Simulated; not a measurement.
# Cs3AlF6, r2SCAN: a self-consistent calculation at fixed positions

Program: an electronic-structure code (development build), plane waves with its own PAW datasets. The cell is a slab in vacuum. It was generated, and needn't be a real material.

## Input

Lengths are in Å, energies in eV and positions fractional. Keys for the starting density, mixing and convergence are left out.

```yaml
crystal:
  lattice:
    - [6.717396, 0.0, 0.0]
    - [3.365447, -5.821347, 0.0]
    - [0.0, 0.0, 16.995361]
  atoms:
    - { symbol: Cs, position: [0.866305, 0.865977, 0.109508] }
    - { symbol: Cs, position: [0.527607, 0.5399, 0.271082] }
    - { symbol: Cs, position: [0.20083, 0.199805, 0.193627] }
    - { symbol: Al, position: [0.530708, 0.53423, 0.031216] }
    - { symbol: F, position: [0.788149, 0.405253, 0.093918] }
    - { symbol: F, position: [0.400609, 0.791973, 0.093026] }
    - { symbol: F, position: [0.608076, 0.996101, 0.29185] }
    - { symbol: F, position: [0.995672, 0.60979, 0.290324] }
    - { symbol: F, position: [0.999575, 0.992676, 0.290623] }
    - { symbol: F, position: [0.402062, 0.403026, 0.093054] }
kpoints:
  mp_grid: { grid: [3, 3, 1], shift: [0.0, 0.0, 0.0] }
magnetization:
  spin_polarized: false
scf:
  occupations: { method: fermi_dirac, width: 0.0544 }
  lower_state_search: "off"
hamiltonian:
  pseudopotentials: { kind: paw }
  xc: r2scan
basis:
  ecutwfc: 500
```

## Result

- Free energy: -22461.7338 eV per cell, -2246.1734 eV per atom (its zero depends on the PAW datasets)
- Energy extrapolated to zero smearing: -22461.6379 eV per cell
- Valence electrons: 72
- k-points at the start of the run: 5
- Spin: not polarised

Electrons near each atom are the smooth valence density's integral over a sphere (radii in Å: Cs 1.40, Al 1.40, F 0.96). The spheres may overlap, only waves up to 11 Å⁻¹ are summed, and the values aren't ionic charges.

| Atom | Electrons |
|---|---|
| Cs 1 | 6.66 |
| Cs 2 | 6.66 |
| Cs 3 | 6.70 |
| Al 4 | 2.83 |
| F 5 | 6.74 |
| F 6 | 6.74 |
| F 7 | 6.55 |
| F 8 | 6.54 |
| F 9 | 6.55 |
| F 10 | 6.74 |

Long-wave Fourier components of the smooth valence density, as its integral over the cell times exp(-iG·r), in electrons:

| h k l | d, Å | Re | Im |
|---|---|---|---|
| 0 0 1 | 16.995 | 23.0 | -54.6 |
| 0 0 2 | 8.498 | -19.7 | -20.0 |
| 0 1 0 | 5.821 | -2.54 | 4.20 |
| 1 1 0 | 5.821 | 4.41 | 1.63 |
| 1 0 0 | 5.816 | -2.74 | 3.18 |
| 0 0 3 | 5.665 | 5.57 | -2.85 |
| 0 1 1 | 5.507 | -3.90 | -1.64 |
| 0 1 -1 | 5.507 | -9.74 | 0.54 |
| 1 1 1 | 5.507 | 7.92 | -4.96 |
| 1 1 -1 | 5.507 | 2.54 | -3.57 |
| 1 0 1 | 5.502 | -4.66 | -1.62 |
| 1 0 -1 | 5.502 | -8.80 | 0.32 |
| 0 1 2 | 4.803 | -9.96 | 6.01 |
| 0 1 -2 | 4.803 | -4.02 | -7.41 |

This state isn't known to be the ground state.
